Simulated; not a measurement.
# Co5Ti, a composed functional: a self-consistent calculation at fixed positions

Program: an electronic-structure code (development build), plane waves with its own PAW datasets. The cell is a known structure type with other elements put in, then strained and with its atoms displaced. It was generated, and needn't be a real material.

## Input

Lengths are in Å, energies in eV and positions fractional. Keys for the starting density, mixing and convergence are left out.

```yaml
crystal:
  lattice:
    - [4.704896, 0.038982, 0.073681]
    - [-2.318689, 4.024891, 0.036572]
    - [0.059309, 0.068234, 3.78488]
  atoms:
    - { symbol: Co, position: [0.324284, 0.665715, 0.006093] }
    - { symbol: Co, position: [0.674022, 0.334806, 0.996324] }
    - { symbol: Co, position: [0.496985, 0.998669, 0.496388] }
    - { symbol: Co, position: [0.505602, 0.495728, 0.501206] }
    - { symbol: Co, position: [0.998342, 0.498551, 0.502226] }
    - { symbol: Ti, position: [0.005613, 0.996766, 0.01226] }
kpoints:
  mp_grid: { grid: [3, 3, 3], shift: [0, 0, 0] }
magnetization:
  spin_polarized: false
scf:
  occupations: { method: fermi_dirac }
hamiltonian:
  pseudopotentials: { kind: paw }
  xc: { exchange: pbe, correlation: pbe, exx: { coeff: 0.142 } }
basis:
  ecutwfc: 420
```

## Result

The hybrid ran on the mesh above. Its free energy and density were then corrected to a 5×5×5 mesh, by adding the change that a PBE run showed between the two meshes.

- Free energy: -28121.1582 eV per cell, -4686.8597 eV per atom (its zero depends on the PAW datasets)
- Valence electrons: 97
- k-points at the start of the run: 14
- Spin: not polarised

Electrons near each atom are the smooth valence density's integral over a sphere (radii in Å: Co 1.39, Ti 1.40). The spheres may overlap, only waves up to 11 Å⁻¹ are summed, and the values aren't ionic charges.

| Atom | Electrons |
|---|---|
| Co 1 | 17.18 |
| Co 2 | 17.22 |
| Co 3 | 17.21 |
| Co 4 | 17.19 |
| Co 5 | 17.24 |
| Ti 6 | 10.61 |

Long-wave Fourier components of the smooth valence density, as its integral over the cell times exp(-iG·r), in electrons:

| h k l | d, Å | Re | Im |
|---|---|---|---|
| 1 0 0 | 4.093 | -18.5 | 0.00 |
| 0 1 0 | 4.042 | -20.0 | -0.19 |
| 1 -1 0 | 4.037 | -20.9 | -1.66 |
| 0 0 1 | 3.782 | -5.46 | -0.89 |
| 1 0 1 | 2.842 | 7.24 | -0.72 |
| 0 1 1 | 2.812 | 7.27 | -0.48 |
| 1 -1 1 | 2.772 | 6.39 | 0.21 |
| 1 -1 -1 | 2.748 | 5.14 | 0.64 |
| 1 0 -1 | 2.717 | 8.32 | -0.53 |
| 0 1 -1 | 2.713 | 5.74 | 1.43 |
| 1 1 0 | 2.354 | 16.4 | -0.61 |
| 2 -1 0 | 2.351 | 16.4 | 1.01 |
| 1 -2 0 | 2.322 | 16.3 | 0.62 |
| 2 0 0 | 2.047 | 22.5 | -0.58 |

This state isn't known to be the ground state.
